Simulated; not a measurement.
# H3F2, r2SCAN: a self-consistent calculation at fixed positions

Program: an electronic-structure code (development build), plane waves with its own PAW datasets. The cell is a crystal's, with a point defect. It was generated, and needn't be a real material.

## Input

Lengths are in Å, energies in eV and positions fractional. Keys for the starting density, mixing and convergence are left out.

```yaml
crystal:
  lattice:
    - [-2.214326, 4.329188, 2.340177]
    - [2.186843, -0.010091, 2.332878]
    - [2.126469, 2.095524, 0.050283]
  atoms:
    - { symbol: H, position: [0.126865, 0.404621, 0.210949] }
    - { symbol: H, position: [0.37023, 0.135002, 0.731412] }
    - { symbol: H, position: [0.881402, 0.674207, 0.722238] }
    - { symbol: F, position: [0.992816, 0.001262, 0.016328] }
    - { symbol: F, position: [0.495643, 0.485916, 0.018506] }
kpoints:
  mp_grid: { grid: [4, 6, 7], shift: [0.0, 0.5, 0.0] }
magnetization:
  spin_polarized: false
scf:
  occupations: { method: cold, width: 0.2604 }
  lower_state_search: "off"
hamiltonian:
  pseudopotentials: { kind: paw }
  xc: r2scan
basis:
  ecutwfc: 500
```

## Result

- Free energy: -1659.4882 eV per cell, -331.8976 eV per atom (its zero depends on the PAW datasets)
- Energy extrapolated to zero smearing: -1659.4864 eV per cell
- Valence electrons: 17
- k-points at the start of the run: 84
- Spin: not polarised

Electrons near each atom are the smooth valence density's integral over a sphere (radii in Å: H 0.66, F 0.96). The spheres may overlap, only waves up to 11 Å⁻¹ are summed, and the values aren't ionic charges.

| Atom | Electrons |
|---|---|
| H 1 | 0.37 |
| H 2 | 0.29 |
| H 3 | 0.33 |
| F 4 | 6.56 |
| F 5 | 6.55 |

Long-wave Fourier components of the smooth valence density, as its integral over the cell times exp(-iG·r), in electrons:

| h k l | d, Å | Re | Im |
|---|---|---|---|
| 1 0 0 | 5.142 | 0.51 | -0.41 |
| 0 1 0 | 2.752 | -0.29 | -0.66 |
| 0 1 1 | 2.614 | -0.40 | -0.13 |
| 2 0 0 | 2.571 | 9.83 | 0.98 |
| 1 -1 0 | 2.565 | 9.87 | -0.30 |
| 1 0 1 | 2.546 | -0.21 | -0.14 |
| 1 1 1 | 2.544 | 9.70 | -0.58 |
| 0 0 1 | 2.470 | 9.51 | -0.81 |
| 1 1 0 | 2.309 | 8.16 | 0.90 |
| 1 -1 -1 | 2.162 | 7.66 | 0.91 |
| 2 0 1 | 2.131 | 7.63 | -0.46 |
| 2 1 1 | 2.049 | 0.13 | -0.10 |
| 2 -1 0 | 2.009 | 0.16 | 0.68 |
| 1 0 -1 | 2.003 | 0.21 | 0.07 |

This state isn't known to be the ground state.
